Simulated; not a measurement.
# PtCs2Br6, r2SCAN: a self-consistent calculation at fixed positions

Program: an electronic-structure code (development build), plane waves with its own PAW datasets. The cell is a known structure type with other elements put in, then strained and with its atoms displaced. It was generated, and needn't be a real material.

## Input

Lengths are in Å, energies in eV and positions fractional. Keys for the starting density, mixing and convergence are left out.

```yaml
crystal:
  lattice:
    - [0.002417, 5.177799, 5.170693]
    - [5.18678, -0.010484, 5.183594]
    - [5.160749, 5.164668, 0.015548]
  atoms:
    - { symbol: Pt, position: [0.92993, 0.04977, 0.005246] }
    - { symbol: Cs, position: [0.229428, 0.240947, 0.272482] }
    - { symbol: Cs, position: [0.761048, 0.733218, 0.748416] }
    - { symbol: Br, position: [0.788558, 0.264334, 0.204628] }
    - { symbol: Br, position: [0.248111, 0.716377, 0.252619] }
    - { symbol: Br, position: [0.249704, 0.759004, 0.718637] }
    - { symbol: Br, position: [0.78465, 0.228561, 0.752283] }
    - { symbol: Br, position: [0.269292, 0.189945, 0.754883] }
    - { symbol: Br, position: [0.76888, 0.744815, 0.236694] }
kpoints:
  mp_grid: { grid: [3, 3, 3], shift: [0.5, 0.5, 0.5] }
magnetization:
  spin_polarized: false
scf:
  occupations: { method: fermi_dirac }
  lower_state_search: "off"
hamiltonian:
  pseudopotentials: { kind: paw }
  xc: r2scan
total_charge: 1
basis:
  ecutwfc: 500
```

## Result

- Free energy: -40677.4856 eV per cell, -4519.7206 eV per atom (its zero depends on the PAW datasets)
- Energy extrapolated to zero smearing: -40677.3797 eV per cell
- Valence electrons: 77
- k-points at the start of the run: 14
- Spin: not polarised

Electrons near each atom are the smooth valence density's integral over a sphere (radii in Å: Pt 1.40, Cs 1.40, Br 1.40). The spheres may overlap, only waves up to 11 Å⁻¹ are summed, and the values aren't ionic charges.

| Atom | Electrons |
|---|---|
| Pt 1 | 17.28 |
| Cs 2 | 6.69 |
| Cs 3 | 6.68 |
| Br 4 | 6.31 |
| Br 5 | 5.93 |
| Br 6 | 5.92 |
| Br 7 | 6.49 |
| Br 8 | 5.98 |
| Br 9 | 6.04 |

Long-wave Fourier components of the smooth valence density, as its integral over the cell times exp(-iG·r), in electrons:

| h k l | d, Å | Re | Im |
|---|---|---|---|
| 0 1 0 | 5.992 | 15.7 | -4.25 |
| 1 1 1 | 5.976 | 17.4 | 1.62 |
| 1 0 0 | 5.972 | 17.9 | 6.05 |
| 0 0 1 | 5.952 | 15.6 | -0.29 |
| 1 0 1 | 5.176 | 11.9 | 7.85 |
| 0 1 1 | 5.173 | 12.0 | -3.02 |
| 1 1 0 | 5.169 | 12.8 | -1.52 |
| 1 -1 0 | 3.667 | 9.45 | 8.28 |
| 1 2 1 | 3.667 | 13.1 | -2.08 |
| 2 1 1 | 3.659 | 11.4 | 6.93 |
| 0 1 -1 | 3.657 | 12.5 | -7.35 |
| 1 1 2 | 3.651 | 13.2 | -0.85 |
| 1 0 -1 | 3.646 | 12.1 | 9.63 |
| 0 2 1 | 3.128 | 10.6 | -6.11 |

This state isn't known to be the ground state.
